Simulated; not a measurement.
# K2Li2Cr2O8, r2SCAN: a self-consistent calculation at fixed positions

Program: an electronic-structure code (development build), plane waves with its own PAW datasets. The cell is a known structure type with other elements put in, at an estimated volume. It was generated, and needn't be a real material.

## Input

Lengths are in Å, energies in eV and positions fractional. Keys for the starting density, mixing and convergence are left out.

```yaml
crystal:
  lattice:
    - [5.335946, 0.0, 0.0]
    - [-2.667973, 4.621069, 0.0]
    - [0.0, 0.0, 9.062643]
  atoms:
    - { symbol: K, position: [0.0, 0.0, 0.0] }
    - { symbol: K, position: [0.0, 0.0, 0.5] }
    - { symbol: Li, position: [0.3333, 0.6667, 0.182] }
    - { symbol: Li, position: [0.6667, 0.3333, 0.682] }
    - { symbol: Cr, position: [0.3333, 0.6667, 0.7951] }
    - { symbol: Cr, position: [0.6667, 0.3333, 0.2951] }
    - { symbol: O, position: [0.3333, 0.6667, 0.9731] }
    - { symbol: O, position: [0.6667, 0.3333, 0.4731] }
    - { symbol: O, position: [0.3864, 0.349, 0.2387] }
    - { symbol: O, position: [0.651, 0.0374, 0.2387] }
    - { symbol: O, position: [0.9626, 0.6136, 0.2387] }
    - { symbol: O, position: [0.349, 0.3864, 0.7387] }
    - { symbol: O, position: [0.0374, 0.651, 0.7387] }
    - { symbol: O, position: [0.6136, 0.9626, 0.7387] }
kpoints:
  mp_grid: { grid: [4, 4, 2], shift: [0.0, 0.0, 0.0] }
magnetization:
  spin_polarized: false
scf:
  occupations: { method: methfessel_paxton, width: 0.0966 }
  lower_state_search: "off"
hamiltonian:
  pseudopotentials: { kind: paw }
  xc: r2scan
basis:
  ecutwfc: 500
```

## Result

- Free energy: -14818.4495 eV per cell, -1058.4607 eV per atom (its zero depends on the PAW datasets)
- Energy extrapolated to zero smearing: -14818.4495 eV per cell
- Valence electrons: 100
- k-points at the start of the run: 14
- Spin: not polarised

Electrons near each atom are the smooth valence density's integral over a sphere (radii in Å: K 1.40, Li 1.40, Cr 1.40, O 0.95). The spheres may overlap, only waves up to 11 Å⁻¹ are summed, and the values aren't ionic charges.

| Atom | Electrons |
|---|---|
| K 1 | 7.79 |
| K 2 | 7.79 |
| Li 3 | 3.80 |
| Li 4 | 3.80 |
| Cr 5 | 17.31 |
| Cr 6 | 17.31 |
| O 7 | 5.78 |
| O 8 | 5.78 |
| O 9 | 5.76 |
| O 10 | 5.76 |
| O 11 | 5.76 |
| O 12 | 5.76 |
| O 13 | 5.76 |
| O 14 | 5.76 |

Long-wave Fourier components of the smooth valence density, as its integral over the cell times exp(-iG·r), in electrons:

| h k l | d, Å | Re | Im |
|---|---|---|---|
| 0 1 0 | 4.621 | -9.44 | 0.00 |
| 1 0 0 | 4.621 | -9.44 | 0.00 |
| 1 -1 0 | 4.621 | -9.47 | 0.00 |
| 0 0 2 | 4.531 | -30.5 | 7.56 |
| 1 0 1 | 4.117 | 20.1 | -15.5 |
| 1 0 -1 | 4.117 | -20.1 | -15.5 |
| 0 1 1 | 4.117 | -20.1 | 15.5 |
| 0 1 -1 | 4.117 | 20.1 | 15.5 |
| 1 -1 1 | 4.117 | -20.1 | 15.5 |
| 1 -1 -1 | 4.117 | 20.1 | 15.5 |
| 1 0 2 | 3.235 | 19.0 | -4.74 |
| 1 0 -2 | 3.235 | 19.0 | 4.74 |
| 0 1 2 | 3.235 | 19.0 | -4.74 |
| 0 1 -2 | 3.235 | 19.0 | 4.74 |

This state isn't known to be the ground state.
